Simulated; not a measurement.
# W2Mg2, a composed functional: a self-consistent calculation at fixed positions

Program: an electronic-structure code (development build), plane waves with its own PAW datasets. The cell matches entry 9015083 of the Crystallography Open Database, at 1.014 times its volume per atom.

## Input

Lengths are in Å, energies in eV and positions fractional. Keys for the starting density, mixing and convergence are left out.

```yaml
crystal:
  lattice:
    - [4.70210398, 0.0, 0.0]
    - [0.0, 5.6867326, 0.0]
    - [0.02847385, 0.0, 4.94315714]
  atoms:
    - { symbol: W, position: [0.0, 0.182, 0.25] }
    - { symbol: W, position: [0.0, 0.818, 0.75] }
    - { symbol: Mg, position: [0.5, 0.68, 0.25] }
    - { symbol: Mg, position: [0.5, 0.32, 0.75] }
kpoints:
  mp_grid: { grid: [4, 3, 4], shift: [0.0, 0.5, 0.5] }
magnetization:
  spin_polarized: false
scf:
  occupations: { method: fermi_dirac }
  lower_state_search: "off"
hamiltonian:
  pseudopotentials: { kind: paw }
  xc:
    exchange: { pbe: { weight: 1.0, kappa: 0.945, mu: 0.2488 } }
    correlation: pbesol
basis:
  ecutwfc: 420
```

## Result

- Free energy: -24743.4035 eV per cell, -6185.8509 eV per atom (its zero depends on the PAW datasets)
- Energy extrapolated to zero smearing: -24743.3001 eV per cell
- Valence electrons: 48
- k-points at the start of the run: 16
- Spin: not polarised

Electrons near each atom are the smooth valence density's integral over a sphere (radii in Å: W 1.40, Mg 1.40). The spheres may overlap, only waves up to 11 Å⁻¹ are summed, and the values aren't ionic charges.

| Atom | Electrons |
|---|---|
| W 1 | 11.76 |
| W 2 | 11.76 |
| Mg 3 | 8.64 |
| Mg 4 | 8.64 |

Long-wave Fourier components of the smooth valence density, as its integral over the cell times exp(-iG·r), in electrons:

| h k l | d, Å | Re | Im |
|---|---|---|---|
| 0 1 0 | 5.687 | 2.13 | 0.00 |
| 1 0 0 | 4.702 | 4.31 | 0.00 |
| 0 1 1 | 3.731 | -2.24 | 0.00 |
| 0 1 -1 | 3.731 | 2.24 | 0.00 |
| 1 1 0 | 3.624 | 13.8 | 0.00 |
| 1 -1 0 | 3.624 | 13.8 | 0.00 |
| 1 1 1 | 2.929 | -25.2 | 0.00 |
| 1 -1 1 | 2.929 | 25.2 | 0.00 |
| 1 1 -1 | 2.916 | 25.1 | 0.00 |
| 1 -1 -1 | 2.916 | -25.1 | 0.00 |
| 0 2 0 | 2.843 | -17.4 | 0.00 |
| 0 0 2 | 2.472 | -24.0 | 0.00 |
| 0 2 1 | 2.465 | -18.3 | 0.00 |
| 0 2 -1 | 2.465 | 18.3 | 0.00 |

This state isn't known to be the ground state.
